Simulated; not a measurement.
# La2Si4Ru4, PBE: a self-consistent calculation at fixed positions

Program: an electronic-structure code (development build), plane waves with its own PAW datasets. The cell is a known structure type with other elements put in, then strained and with its atoms displaced. It was generated, and needn't be a real material.

## Input

Lengths are in Å, energies in eV and positions fractional. Keys for the starting density, mixing and convergence are left out.

```yaml
crystal:
  lattice:
    - [-3.572867, 4.998916, 0.032344]
    - [3.524616, 0.001251, 5.323244]
    - [3.544077, 4.978299, -0.011459]
  atoms:
    - { symbol: La, position: [0.252637, 0.49483, 0.256872] }
    - { symbol: Si, position: [0.571785, 0.511863, 0.561432] }
    - { symbol: Si, position: [0.926319, 0.516757, 0.919233] }
    - { symbol: Si, position: [0.282992, 0.99157, 0.327765] }
    - { symbol: Si, position: [0.671947, 0.996911, 0.696017] }
    - { symbol: La, position: [0.006482, 0.003343, 0.023784] }
    - { symbol: Ru, position: [0.893127, 0.765955, 0.618616] }
    - { symbol: Ru, position: [0.608187, 0.213057, 0.871935] }
    - { symbol: Ru, position: [0.365919, 0.720306, 0.638967] }
    - { symbol: Ru, position: [0.616502, 0.255458, 0.363293] }
kpoints:
  mp_grid: { grid: [4, 4, 4], shift: [0.0, 0.0, 0.5] }
magnetization:
  spin_polarized: false
scf:
  occupations: { method: fermi_dirac, width: 0.1088 }
  lower_state_search: "off"
hamiltonian:
  pseudopotentials: { kind: paw }
  xc: pbe
basis:
  ecutwfc: 420
```

## Result

- Free energy: -38563.8264 eV per cell, -3856.3826 eV per atom (its zero depends on the PAW datasets)
- Energy extrapolated to zero smearing: -38563.7213 eV per cell
- Valence electrons: 102
- k-points at the start of the run: 32
- Spin: not polarised

Electrons near each atom are the smooth valence density's integral over a sphere (radii in Å: La 1.40, Si 1.40, Ru 1.40). The spheres may overlap, only waves up to 11 Å⁻¹ are summed, and the values aren't ionic charges.

| Atom | Electrons |
|---|---|
| La 1 | 8.17 |
| Si 2 | 4.21 |
| Si 3 | 4.21 |
| Si 4 | 4.29 |
| Si 5 | 4.39 |
| La 6 | 8.19 |
| Ru 7 | 15.80 |
| Ru 8 | 15.60 |
| Ru 9 | 15.58 |
| Ru 10 | 15.45 |

Long-wave Fourier components of the smooth valence density, as its integral over the cell times exp(-iG·r), in electrons:

| h k l | d, Å | Re | Im |
|---|---|---|---|
| 0 1 0 | 5.345 | 1.52 | 0.33 |
| 1 0 0 | 5.132 | -13.3 | 9.98 |
| 0 0 1 | 5.099 | -13.1 | 12.7 |
| 1 -1 0 | 5.077 | -11.8 | -12.7 |
| 0 1 1 | 5.067 | -11.4 | -12.9 |
| 1 0 1 | 4.989 | -0.63 | -0.38 |
| 1 1 1 | 3.655 | -0.96 | -2.15 |
| 1 -1 1 | 3.639 | 0.10 | -1.61 |
| 1 -1 -1 | 3.558 | 0.03 | 3.14 |
| 1 1 0 | 3.055 | 17.4 | 22.0 |
| 0 1 -1 | 3.043 | 20.4 | -17.4 |
| 0 2 1 | 3.022 | 21.7 | -18.9 |
| 1 -2 0 | 3.020 | 16.8 | -21.1 |
| 1 0 -1 | 2.979 | 8.11 | 0.85 |

This state isn't known to be the ground state.
